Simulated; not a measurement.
# Pd4Th8, PBE: a self-consistent calculation at fixed positions

Program: an electronic-structure code (development build), plane waves with its own PAW datasets. The cell is strained, with displaced atoms. It was generated, and needn't be a real material.

## Input

Lengths are in Å, energies in eV and positions fractional. Keys for the starting density, mixing and convergence are left out.

```yaml
crystal:
  lattice:
    - [0.070612, 7.287474, 6.093399]
    - [3.633214, -3.573068, 3.002988]
    - [3.712181, 3.647858, -3.008151]
  atoms:
    - { symbol: Pd, position: [0.127873, 0.119362, 0.874235] }
    - { symbol: Pd, position: [0.624405, 0.625789, 0.380233] }
    - { symbol: Pd, position: [0.379893, 0.363072, 0.623097] }
    - { symbol: Pd, position: [0.874763, 0.877373, 0.133083] }
    - { symbol: Th, position: [0.33532, 0.83756, 0.491017] }
    - { symbol: Th, position: [0.836128, 0.320579, 0.986911] }
    - { symbol: Th, position: [0.079244, 0.265141, 0.414954] }
    - { symbol: Th, position: [0.580633, 0.772072, 0.923089] }
    - { symbol: Th, position: [0.164813, 0.670728, 0.005063] }
    - { symbol: Th, position: [0.662073, 0.169642, 0.520269] }
    - { symbol: Th, position: [0.428768, 0.246775, 0.076326] }
    - { symbol: Th, position: [0.915357, 0.73903, 0.577505] }
kpoints:
  mp_grid: { grid: [2, 3, 3], shift: [0.0, 0.0, 0.5] }
magnetization:
  spin_polarized: false
scf:
  occupations: { method: fermi_dirac }
  lower_state_search: "off"
hamiltonian:
  pseudopotentials: { kind: paw }
  xc: pbe
basis:
  ecutwfc: 420
```

## Result

- Free energy: -133766.8680 eV per cell, -11147.2390 eV per atom (its zero depends on the PAW datasets)
- Energy extrapolated to zero smearing: -133766.6228 eV per cell
- Valence electrons: 168
- k-points at the start of the run: 10
- Spin: not polarised

Electrons near each atom are the smooth valence density's integral over a sphere (radii in Å: Pd 1.40, Th 1.40). The spheres may overlap, only waves up to 11 Å⁻¹ are summed, and the values aren't ionic charges.

| Atom | Electrons |
|---|---|
| Pd 1 | 17.37 |
| Pd 2 | 17.37 |
| Pd 3 | 17.38 |
| Pd 4 | 17.37 |
| Th 5 | 8.58 |
| Th 6 | 8.58 |
| Th 7 | 8.57 |
| Th 8 | 8.60 |
| Th 9 | 8.57 |
| Th 10 | 8.60 |
| Th 11 | 8.60 |
| Th 12 | 8.59 |

Long-wave Fourier components of the smooth valence density, as the integral over the cell of the density times exp(-iG·r), in electrons:

| h k l | d, Å | Re | Im |
|---|---|---|---|
| 1 0 0 | 9.345 | -1.14 | 0.89 |
| 0 0 1 | 5.790 | -0.84 | 0.47 |
| 0 1 0 | 5.710 | 2.31 | -1.00 |
| 1 0 1 | 5.214 | 44.1 | -1.95 |
| 1 -1 0 | 5.108 | 42.5 | -1.70 |
| 1 0 -1 | 4.674 | 0.93 | 0.44 |
| 2 0 0 | 4.673 | 2.74 | -0.34 |
| 1 1 0 | 4.667 | -1.38 | 0.74 |
| 0 1 -1 | 4.621 | -0.51 | -0.93 |
| 1 -1 1 | 4.473 | 0.79 | 0.34 |
| 1 1 -1 | 3.876 | 1.21 | 0.73 |
| 2 0 1 | 3.874 | 0.42 | -1.48 |
| 2 -1 0 | 3.810 | -2.16 | 1.67 |
| 0 1 1 | 3.672 | 35.9 | 0.56 |

This state isn't known to be the ground state.
